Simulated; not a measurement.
# C2Cl2O4Pb2, a composed functional: a self-consistent calculation at fixed positions

Program: an electronic-structure code (development build), plane waves with its own PAW datasets. The cell is a slab in vacuum. It was generated, and needn't be a real material.

## Input

Lengths are in Å, energies in eV and positions fractional. Keys for the starting density, mixing and convergence are left out.

```yaml
crystal:
  lattice:
    - [9.224319, 0.0, 0.0]
    - [0.278588, 4.039362, 0.0]
    - [0.0, 0.0, 19.40059489]
  atoms:
    - { symbol: C, position: [0.511726, 0.613945, 0.47248125] }
    - { symbol: C, position: [0.523736, 0.335635, 0.52821051] }
    - { symbol: Cl, position: [0.895117, 0.259967, 0.45227039] }
    - { symbol: Cl, position: [0.150579, 0.688461, 0.54896483] }
    - { symbol: O, position: [0.620582, 0.77903, 0.46219132] }
    - { symbol: O, position: [0.392794, 0.660204, 0.4381309] }
    - { symbol: O, position: [0.416309, 0.174888, 0.53821431] }
    - { symbol: O, position: [0.642288, 0.278845, 0.56186911] }
    - { symbol: Pb, position: [0.805039, 0.726014, 0.55671106] }
    - { symbol: Pb, position: [0.235811, 0.214697, 0.44143351] }
kpoints:
  mp_grid: { grid: [2, 5, 1], shift: [0.0, 0.5, 0.0] }
magnetization:
  spin_polarized: false
scf:
  occupations: { method: fermi_dirac }
  lower_state_search: "off"
hamiltonian:
  pseudopotentials: { kind: paw }
  xc: { exchange: r2scan, correlation: pbe }
efield:
  axis: 3
  dipole_correction: true
basis:
  ecutwfc: 500
```

## Result

- Free energy: -28784.5035 eV per cell, -2878.4504 eV per atom (its zero depends on the PAW datasets)
- Energy extrapolated to zero smearing: -28784.5035 eV per cell
- Valence electrons: 74
- k-points at the start of the run: 6
- Spin: not polarised

Electrons near each atom are the smooth valence density's integral over a sphere (radii in Å: C 1.06, Cl 1.28, O 0.95, Pb 1.40). The spheres may overlap, only waves up to 11 Å⁻¹ are summed, and the values aren't ionic charges.

| Atom | Electrons |
|---|---|
| C 1 | 5.45 |
| C 2 | 5.58 |
| Cl 3 | 6.21 |
| Cl 4 | 6.20 |
| O 5 | 5.96 |
| O 6 | 5.97 |
| O 7 | 5.99 |
| O 8 | 5.98 |
| Pb 9 | 11.72 |
| Pb 10 | 11.73 |

Long-wave Fourier components of the smooth valence density, as its integral over the cell times exp(-iG·r), in electrons:

| h k l | d, Å | Re | Im |
|---|---|---|---|
| 0 0 1 | 19.401 | -69.2 | -0.06 |
| 0 0 2 | 9.700 | 56.0 | 0.07 |
| 1 0 0 | 9.203 | -10.3 | 0.79 |
| 1 0 1 | 8.315 | 2.98 | -0.04 |
| 1 0 -1 | 8.315 | 17.1 | -1.66 |
| 1 0 2 | 6.676 | 3.23 | -0.44 |
| 1 0 -2 | 6.676 | -21.7 | 2.42 |
| 0 0 3 | 6.467 | -37.4 | -0.02 |
| 1 0 3 | 5.291 | -7.16 | 0.59 |
| 1 0 -3 | 5.291 | 22.9 | -2.86 |
| 0 0 4 | 4.850 | 17.3 | -0.09 |
| 2 0 0 | 4.601 | -9.59 | 2.78 |
| 2 0 1 | 4.477 | 10.3 | -2.87 |
| 2 0 -1 | 4.477 | 6.59 | -2.13 |

This state isn't known to be the ground state.
